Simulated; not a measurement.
# IPrHg2, r2SCAN: a self-consistent calculation at fixed positions

Program: an electronic-structure code (development build), plane waves with its own PAW datasets. The cell is a known structure type with other elements put in, then strained and with its atoms displaced. It was generated, and needn't be a real material.

## Input

Lengths are in Å, energies in eV and positions fractional. Keys for the starting density, mixing and convergence are left out.

```yaml
crystal:
  lattice:
    - [0.026772, 3.988931, 3.791481]
    - [3.854116, 0.031409, 3.786844]
    - [3.893817, 4.023995, -0.008293]
  atoms:
    - { symbol: I, position: [0.998449, 0.011529, 0.995449] }
    - { symbol: Pr, position: [0.5084, 0.493642, 0.481183] }
    - { symbol: Hg, position: [0.249479, 0.254068, 0.236796] }
    - { symbol: Hg, position: [0.749583, 0.774384, 0.740875] }
kpoints:
  mp_grid: { grid: [4, 4, 4], shift: [0.0, 0.5, 0.0] }
magnetization:
  spin_polarized: false
scf:
  occupations: { method: fermi_dirac }
  lower_state_search: standard
hamiltonian:
  pseudopotentials: { kind: paw }
  xc: r2scan
basis:
  ecutwfc: 500
```

## Result

- Free energy: -42132.1118 eV per cell, -10533.0280 eV per atom (its zero depends on the PAW datasets)
- Energy extrapolated to zero smearing: -42131.8954 eV per cell
- Valence electrons: 70
- k-points at the start of the run: 32
- Spin: not polarised

Electrons near each atom are the smooth valence density's integral over a sphere (radii in Å: I 1.40, Pr 1.40, Hg 1.40). The spheres may overlap, only waves up to 11 Å⁻¹ are summed, and the values aren't ionic charges.

| Atom | Electrons |
|---|---|
| I 1 | 15.07 |
| Pr 2 | 10.37 |
| Hg 3 | 18.63 |
| Hg 4 | 18.63 |

Long-wave Fourier components of the smooth valence density, as its integral over the cell times exp(-iG·r), in electrons:

| h k l | d, Å | Re | Im |
|---|---|---|---|
| 0 0 1 | 4.510 | 5.16 | -0.60 |
| 1 1 1 | 4.497 | 2.28 | -1.31 |
| 1 0 0 | 4.458 | 4.74 | 0.58 |
| 0 1 0 | 4.450 | 6.73 | -1.48 |
| 1 0 1 | 3.990 | -10.2 | -1.24 |
| 0 1 1 | 3.860 | -10.2 | 1.25 |
| 1 1 0 | 3.793 | -10.0 | 1.70 |
| 1 1 2 | 2.798 | 37.9 | 2.34 |
| 1 -1 0 | 2.751 | 37.3 | 2.44 |
| 0 1 -1 | 2.751 | 37.1 | -5.00 |
| 2 1 1 | 2.748 | 37.4 | -0.27 |
| 1 0 -1 | 2.710 | 36.8 | -2.53 |
| 1 2 1 | 2.701 | 36.3 | -2.65 |
| 1 0 2 | 2.400 | 3.68 | -0.26 |

This state isn't known to be the ground state.
